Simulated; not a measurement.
# O12Eu2Ta4, PBE +U: a self-consistent calculation at fixed positions

Program: an electronic-structure code (development build), plane waves with its own PAW datasets. The cell is strained, with displaced atoms. It was generated, and needn't be a real material.

## Input

Lengths are in Å, energies in eV and positions fractional. Keys for the starting density, mixing and convergence are left out.

```yaml
crystal:
  lattice:
    - [7.920255, 0.003241, 0.001422]
    - [0.00162, 3.960079, -0.001617]
    - [0.001429, -0.003252, 7.961175]
  atoms:
    - { symbol: O, position: [0.013535, 0.507433, 0.220868] }
    - { symbol: O, position: [0.514104, 0.4626, 0.225266] }
    - { symbol: O, position: [0.998765, 0.505455, 0.772836] }
    - { symbol: O, position: [0.492298, 0.519664, 0.780738] }
    - { symbol: O, position: [0.258292, 0.504764, 0.503219] }
    - { symbol: O, position: [0.74085, 0.509151, 0.506732] }
    - { symbol: O, position: [0.252253, 0.50351, 0.99768] }
    - { symbol: O, position: [0.748582, 0.51633, 0.994465] }
    - { symbol: Eu, position: [0.987031, 0.994425, 0.005583], spin: 7.0 }
    - { symbol: Eu, position: [0.496524, 0.996038, 0.004376], spin: 7.0 }
    - { symbol: O, position: [0.260103, 0.996944, 0.208738] }
    - { symbol: O, position: [0.75666, 0.973082, 0.21725] }
    - { symbol: O, position: [0.259637, 0.985601, 0.772967] }
    - { symbol: O, position: [0.747632, 0.028831, 0.785727] }
    - { symbol: Ta, position: [0.243585, 0.505695, 0.264423] }
    - { symbol: Ta, position: [0.75458, 0.497435, 0.257499] }
    - { symbol: Ta, position: [0.253117, 0.499833, 0.727605] }
    - { symbol: Ta, position: [0.747916, 0.49034, 0.751449] }
kpoints:
  mp_grid: { grid: [3, 5, 3], shift: [0.5, 0.0, 0.0] }
magnetization:
  spin_polarized: true
scf:
  occupations: { method: fermi_dirac }
hamiltonian:
  pseudopotentials: { kind: paw }
  xc: pbe
  hubbard: { projectors: atomic, sites: [{ species: Eu, l: f, u_eff: 2.52 }] }
basis:
  ecutwfc: 420
```

## Result

- Free energy: -64093.2765 eV per cell, -3560.7376 eV per atom (its zero depends on the PAW datasets)
- Energy extrapolated to zero smearing: -64093.2171 eV per cell
- Valence electrons: 158
- k-points at the start of the run: 23
- Spin: collinear
- Total spin moment of the cell: about 13.7 μB

Electrons near each atom are the smooth valence density's integral over a sphere (radii in Å: O 0.95, Eu 1.40, Ta 1.40). The spheres may overlap, only waves up to 11 Å⁻¹ are summed, and the values aren't ionic charges. The spin moments are the program's own, from other spheres that don't overlap.

| Atom | Electrons | Spin moment, μB |
|---|---|---|
| O 1 | 5.84 | -0.01 |
| O 2 | 5.76 | -0.01 |
| O 3 | 5.76 | -0.01 |
| O 4 | 5.80 | -0.01 |
| O 5 | 5.92 | 0.00 |
| O 6 | 5.75 | 0.00 |
| O 7 | 5.73 | -0.01 |
| O 8 | 5.82 | -0.01 |
| Eu 9 | 14.84 | 6.62 |
| Eu 10 | 14.80 | 6.55 |
| O 11 | 5.77 | -0.01 |
| O 12 | 5.81 | -0.01 |
| O 13 | 5.77 | -0.01 |
| O 14 | 5.83 | -0.01 |
| Ta 15 | 11.83 | 0.01 |
| Ta 16 | 11.78 | 0.01 |
| Ta 17 | 12.04 | 0.01 |
| Ta 18 | 12.02 | 0.01 |

Long-wave Fourier components of the smooth valence density, as its integral over the cell times exp(-iG·r), in electrons:

| h k l | d, Å | Re | Im |
|---|---|---|---|
| 0 0 1 | 7.961 | 36.4 | -0.18 |
| 1 0 0 | 7.920 | -1.01 | 0.73 |
| 1 0 1 | 5.616 | 0.36 | 1.42 |
| 1 0 -1 | 5.614 | 0.09 | 4.07 |
| 0 0 2 | 3.981 | -26.4 | -2.49 |
| 2 0 0 | 3.960 | -30.0 | 2.71 |
| 0 1 0 | 3.960 | -29.8 | 1.84 |
| 1 0 2 | 3.557 | -3.30 | -0.35 |
| 1 0 -2 | 3.556 | 2.11 | 1.30 |
| 0 1 -1 | 3.547 | 24.6 | 2.14 |
| 2 0 1 | 3.546 | 21.2 | 1.29 |
| 2 0 -1 | 3.545 | 25.0 | 3.71 |
| 0 1 1 | 3.545 | 25.2 | -0.37 |
| 1 1 0 | 3.543 | 0.78 | 1.84 |

This state isn't known to be the ground state.
